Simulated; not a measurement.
# Ti3Pd5, PBE: a self-consistent calculation at fixed positions

Program: an electronic-structure code (development build), plane waves with its own PAW datasets. The cell matches entry 1522190 of the Crystallography Open Database, at 1.046 times its volume per atom.

## Input

Lengths are in Å, energies in eV and positions fractional. Keys for the starting density, mixing and convergence are left out.

```yaml
crystal:
  lattice:
    - [3.312833, 0.0, 0.0]
    - [0.0, 3.312833, 0.0]
    - [0.0, 0.0, 11.610651]
  atoms:
    - { symbol: Ti, position: [0.5, 0.5, 0.125] }
    - { symbol: Ti, position: [0.5, 0.5, 0.875] }
    - { symbol: Pd, position: [0.0, 0.0, 0.25] }
    - { symbol: Pd, position: [0.0, 0.0, 0.75] }
    - { symbol: Pd, position: [0.0, 0.0, 0.0] }
    - { symbol: Pd, position: [0.5, 0.5, 0.375] }
    - { symbol: Pd, position: [0.5, 0.5, 0.625] }
    - { symbol: Ti, position: [0.0, 0.0, 0.5] }
kpoints:
  mp_grid: { grid: [5, 5, 2], shift: [0.5, 0.5, 0.0] }
magnetization:
  spin_polarized: false
scf:
  occupations: { method: fermi_dirac, width: 0.0385 }
  lower_state_search: "off"
hamiltonian:
  pseudopotentials: { kind: paw }
  xc: pbe
basis:
  ecutwfc: 420
```

## Result

- Free energy: -42367.7232 eV per cell, -5295.9654 eV per atom (its zero depends on the PAW datasets)
- Energy extrapolated to zero smearing: -42367.7063 eV per cell
- Valence electrons: 126
- k-points at the start of the run: 12
- Spin: not polarised

Electrons near each atom are the smooth valence density's integral over a sphere (radii in Å: Ti 1.40, Pd 1.40). The spheres may overlap, only waves up to 11 Å⁻¹ are summed, and the values aren't ionic charges.

| Atom | Electrons |
|---|---|
| Ti 1 | 10.83 |
| Ti 2 | 10.83 |
| Pd 3 | 17.37 |
| Pd 4 | 17.37 |
| Pd 5 | 17.44 |
| Pd 6 | 17.38 |
| Pd 7 | 17.38 |
| Ti 8 | 10.79 |

Long-wave Fourier components of the smooth valence density, as its integral over the cell times exp(-iG·r), in electrons:

| h k l | d, Å | Re | Im |
|---|---|---|---|
| 0 0 1 | 11.611 | -2.48 | 0.00 |
| 0 0 2 | 5.805 | -5.70 | 0.00 |
| 0 0 3 | 3.870 | 12.3 | 0.00 |
| 0 1 0 | 3.313 | 4.69 | 0.00 |
| 1 0 0 | 3.313 | 4.69 | 0.00 |
| 0 1 1 | 3.186 | 11.2 | 0.00 |
| 0 1 -1 | 3.186 | 11.2 | 0.00 |
| 1 0 1 | 3.186 | 11.2 | 0.00 |
| 1 0 -1 | 3.186 | 11.2 | 0.00 |
| 0 0 4 | 2.903 | 4.30 | 0.00 |
| 0 1 2 | 2.877 | -4.30 | 0.00 |
| 0 1 -2 | 2.877 | -4.30 | 0.00 |
| 1 0 2 | 2.877 | -4.30 | 0.00 |
| 1 0 -2 | 2.877 | -4.30 | 0.00 |

This state isn't known to be the ground state.
